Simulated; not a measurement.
# Bi4Fe4O12, PBE +U: a self-consistent calculation at fixed positions

Program: an electronic-structure code (development build), plane waves with its own PAW datasets. The cell matches entry 4333972 of the Crystallography Open Database, at 0.982 times its volume per atom.

## Input

Lengths are in Å, energies in eV and positions fractional. Keys for the starting density, mixing and convergence are left out.

```yaml
crystal:
  lattice:
    - [8.31503637, 4.8609078, 0.0]
    - [2.77161253, -4.8609078, 0.0]
    - [2.77176162, 1.58124252, 4.5329542]
  atoms:
    - { symbol: Bi, position: [0.445315, 0.903455, 0.19567] }
    - { symbol: Bi, position: [0.945315, 0.403455, 0.19567] }
    - { symbol: Bi, position: [0.44555, 0.40335, 0.6957] }
    - { symbol: Bi, position: [0.94555, 0.90335, 0.6957] }
    - { symbol: Fe, position: [0.1677, 0.963, 0.9721] }
    - { symbol: Fe, position: [0.6677, 0.463, 0.9721] }
    - { symbol: Fe, position: [0.1649, 0.4616, 0.4757] }
    - { symbol: Fe, position: [0.6649, 0.9616, 0.4757] }
    - { symbol: O, position: [0.109, 0.701, 0.798] }
    - { symbol: O, position: [0.609, 0.201, 0.798] }
    - { symbol: O, position: [0.408, 0.015, 0.648] }
    - { symbol: O, position: [0.908, 0.515, 0.648] }
    - { symbol: O, position: [0.184, 0.281, 0.161] }
    - { symbol: O, position: [0.684, 0.781, 0.161] }
    - { symbol: O, position: [0.185, 0.785, 0.263] }
    - { symbol: O, position: [0.685, 0.285, 0.263] }
    - { symbol: O, position: [0.11, 0.222, 0.764] }
    - { symbol: O, position: [0.61, 0.722, 0.764] }
    - { symbol: O, position: [0.3985, 0.5135, 0.319] }
    - { symbol: O, position: [0.8985, 0.0135, 0.319] }
kpoints:
  mp_grid: { grid: [3, 3, 4], shift: [0.5, 0.0, 0.5] }
magnetization:
  spin_polarized: true
scf:
  occupations: { method: fermi_dirac, width: 0.0411 }
hamiltonian:
  pseudopotentials: { kind: paw }
  xc: pbe
  hubbard:
    projectors: all-electron-ortho-atomic
    sites: [{ species: Fe, l: d, u_eff: 1.52 }]
basis:
  ecutwfc: 420
```

## Result

- Free energy: -74308.6179 eV per cell, -3715.4309 eV per atom (its zero depends on the PAW datasets)
- Energy extrapolated to zero smearing: -74308.6179 eV per cell
- Valence electrons: 196
- k-points at the start of the run: 18
- Spin: collinear
- Total spin moment of the cell: about 0.0 μB

Electrons near each atom are the smooth valence density's integral over a sphere (radii in Å: Bi 1.40, Fe 1.40, O 0.95). The spheres may overlap, only waves up to 11 Å⁻¹ are summed, and the values aren't ionic charges. The spin moments are the program's own, from other spheres that don't overlap.

| Atom | Electrons | Spin moment, μB |
|---|---|---|
| Bi 1 | 12.74 | 0.00 |
| Bi 2 | 12.74 | 0.00 |
| Bi 3 | 12.70 | 0.00 |
| Bi 4 | 12.70 | 0.00 |
| Fe 5 | 15.73 | -3.63 |
| Fe 6 | 15.73 | -3.63 |
| Fe 7 | 16.14 | 3.57 |
| Fe 8 | 16.14 | 3.57 |
| O 9 | 5.69 | -0.06 |
| O 10 | 5.69 | -0.06 |
| O 11 | 5.70 | -0.06 |
| O 12 | 5.70 | -0.06 |
| O 13 | 5.69 | 0.05 |
| O 14 | 5.69 | 0.05 |
| O 15 | 5.69 | -0.06 |
| O 16 | 5.69 | -0.06 |
| O 17 | 5.71 | 0.06 |
| O 18 | 5.71 | 0.06 |
| O 19 | 5.70 | 0.06 |
| O 20 | 5.70 | 0.06 |

Long-wave Fourier components of the smooth valence density, as its integral over the cell times exp(-iG·r), in electrons:

| h k l | d, Å | Re | Im |
|---|---|---|---|
| 1 -1 0 | 4.590 | -1.27 | 1.23 |
| 2 0 1 | 4.533 | 0.90 | 0.52 |
| 1 1 0 | 4.533 | -2.14 | 0.46 |
| 0 0 1 | 4.533 | -2.05 | 0.58 |
| 1 -1 1 | 3.938 | 32.9 | -15.5 |
| 1 1 1 | 3.938 | 7.46 | -36.4 |
| 2 0 0 | 3.938 | 2.48 | -35.0 |
| 3 -1 1 | 2.798 | -50.4 | 27.3 |
| 0 2 0 | 2.797 | 34.9 | 42.7 |
| 1 -1 -1 | 2.797 | -14.4 | -53.3 |
| 2 0 2 | 2.772 | -8.40 | -49.7 |
| 1 1 -1 | 2.772 | 30.4 | -42.8 |
| 3 1 1 | 2.772 | -48.7 | -19.0 |
| 2 -2 1 | 2.389 | 0.92 | -1.66 |

This state isn't known to be the ground state.
